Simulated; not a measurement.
# SnC2H8, PBE: a self-consistent calculation at fixed positions

Program: an electronic-structure code (development build), plane waves with its own PAW datasets. The system is an isolated atom, molecule or cluster in a periodic box.

## Input

Lengths are in Å, energies in eV and positions fractional. Keys for the starting density, mixing and convergence are left out.

```yaml
crystal:
  lattice:
    - [13.737905, 0.0, 0.0]
    - [0.0, 14.231896, 0.0]
    - [0.0, 0.0, 12.643528]
  atoms:
    - { symbol: Sn, position: [0.538370164, 0.408102884, 0.494911248] }
    - { symbol: C, position: [0.476968633, 0.541337726, 0.542042839] }
    - { symbol: C, position: [0.420683923, 0.586187565, 0.446532043] }
    - { symbol: H, position: [0.449468527, 0.347805084, 0.428305737] }
    - { symbol: H, position: [0.571747222, 0.349935727, 0.607423219] }
    - { symbol: H, position: [0.639688457, 0.427787593, 0.416931527] }
    - { symbol: H, position: [0.427180498, 0.533861785, 0.608501225] }
    - { symbol: H, position: [0.53201299, 0.58851249, 0.564923934] }
    - { symbol: H, position: [0.360311543, 0.540948729, 0.428891414] }
    - { symbol: H, position: [0.468624241, 0.598732368, 0.391498775] }
    - { symbol: H, position: [0.389076883, 0.652194916, 0.473232343] }
kpoints:
  mp_grid: { grid: [1, 1, 1], shift: [0.0, 0.0, 0.0] }
magnetization:
  spin_polarized: false
scf:
  occupations: { method: fermi_dirac, width: 0.0579 }
  lower_state_search: "off"
hamiltonian:
  pseudopotentials: { kind: paw }
  xc: pbe
basis:
  ecutwfc: 420
```

## Result

- Free energy: -6652.4681 eV per cell, -604.7698 eV per atom (its zero depends on the PAW datasets)
- Energy extrapolated to zero smearing: -6652.4681 eV per cell
- Valence electrons: 30
- k-points at the start of the run: 1
- Spin: not polarised

Electrons near each atom are the smooth valence density's integral over a sphere (radii in Å: Sn 1.40, C 1.06, H 0.66). The spheres may overlap, only waves up to 11 Å⁻¹ are summed, and the values aren't ionic charges.

| Atom | Electrons |
|---|---|
| Sn 1 | 12.61 |
| C 2 | 4.44 |
| C 3 | 4.73 |
| H 4 | 0.66 |
| H 5 | 0.66 |
| H 6 | 0.65 |
| H 7 | 0.88 |
| H 8 | 0.93 |
| H 9 | 0.90 |
| H 10 | 1.04 |
| H 11 | 0.88 |

Long-wave Fourier components of the smooth valence density, as its integral over the cell times exp(-iG·r), in electrons:

| h k l | d, Å | Re | Im |
|---|---|---|---|
| 0 1 0 | 14.232 | -24.6 | -4.13 |
| 1 0 0 | 13.738 | -27.1 | -0.11 |
| 0 0 1 | 12.643 | -27.6 | -1.21 |
| 1 1 0 | 9.884 | 26.2 | 4.22 |
| 1 -1 0 | 9.884 | 18.2 | -3.88 |
| 0 1 1 | 9.452 | 23.0 | 4.88 |
| 0 1 -1 | 9.452 | 22.3 | 3.14 |
| 1 0 1 | 9.303 | 24.2 | 0.72 |
| 1 0 -1 | 9.303 | 25.7 | -0.76 |
| 1 1 1 | 7.787 | -24.0 | -4.83 |
| 1 1 -1 | 7.787 | -24.4 | -3.15 |
| 1 -1 1 | 7.787 | -16.1 | 3.82 |
| 1 -1 -1 | 7.787 | -17.6 | 4.03 |
| 0 2 0 | 7.116 | 11.9 | 5.48 |

This state isn't known to be the ground state.
